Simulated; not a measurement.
# Mg2SrSb2, r2SCAN: a self-consistent calculation at fixed positions

Program: an electronic-structure code (development build), plane waves with its own PAW datasets. The cell is a crystal's, with a point defect. It was generated, and needn't be a real material.

## Input

Lengths are in Å, energies in eV and positions fractional. Keys for the starting density, mixing and convergence are left out.

```yaml
crystal:
  lattice:
    - [4.762278, 0.023414, -0.040797]
    - [-2.360862, 4.162166, 0.018378]
    - [-0.067965, -0.003886, 7.897293]
  atoms:
    - { symbol: Mg, position: [0.340666, 0.62315, 0.629682] }
    - { symbol: Sr, position: [0.653613, 0.328662, 0.381994] }
    - { symbol: Sb, position: [0.296364, 0.59698, 0.287174] }
    - { symbol: Sb, position: [0.659163, 0.343114, 0.724974] }
    - { symbol: Mg, position: [0.052495, 0.033829, 0.976479] }
kpoints:
  mp_grid: { grid: [4, 4, 3], shift: [0.5, 0.0, 0.5] }
magnetization:
  spin_polarized: false
scf:
  occupations: { method: fermi_dirac }
  lower_state_search: "off"
hamiltonian:
  pseudopotentials: { kind: paw }
  xc: r2scan
basis:
  ecutwfc: 500
```

## Result

- Free energy: -20406.2335 eV per cell, -4081.2467 eV per atom (its zero depends on the PAW datasets)
- Energy extrapolated to zero smearing: -20406.2318 eV per cell
- Valence electrons: 60
- k-points at the start of the run: 24
- Spin: not polarised

Electrons near each atom are the smooth valence density's integral over a sphere (radii in Å: Mg 1.40, Sr 1.40, Sb 1.40). The spheres may overlap, only waves up to 11 Å⁻¹ are summed, and the values aren't ionic charges.

| Atom | Electrons |
|---|---|
| Mg 1 | 9.01 |
| Sr 2 | 8.38 |
| Sb 3 | 13.41 |
| Sb 4 | 13.33 |
| Mg 5 | 8.47 |

Long-wave Fourier components of the smooth valence density, as the integral over the cell of the density times exp(-iG·r), in electrons:

| h k l | d, Å | Re | Im |
|---|---|---|---|
| 0 0 1 | 7.896 | -9.02 | 2.35 |
| 0 1 0 | 4.174 | -16.5 | -4.62 |
| 1 0 0 | 4.154 | -9.77 | -5.41 |
| 1 -1 0 | 4.119 | -4.62 | 1.64 |
| 0 0 2 | 3.948 | -12.6 | 2.07 |
| 1 0 -1 | 3.700 | 24.1 | 1.89 |
| 0 1 -1 | 3.691 | 8.60 | -3.12 |
| 0 1 1 | 3.689 | 23.4 | 0.05 |
| 1 -1 -1 | 3.674 | 1.48 | -3.84 |
| 1 0 1 | 3.653 | 3.73 | -2.95 |
| 1 -1 1 | 3.630 | 22.0 | -2.37 |
| 1 0 -2 | 2.884 | 15.5 | -4.47 |
| 1 -1 -2 | 2.871 | 7.22 | -2.54 |
| 0 1 -2 | 2.869 | 12.5 | -2.76 |

This state isn't known to be the ground state.
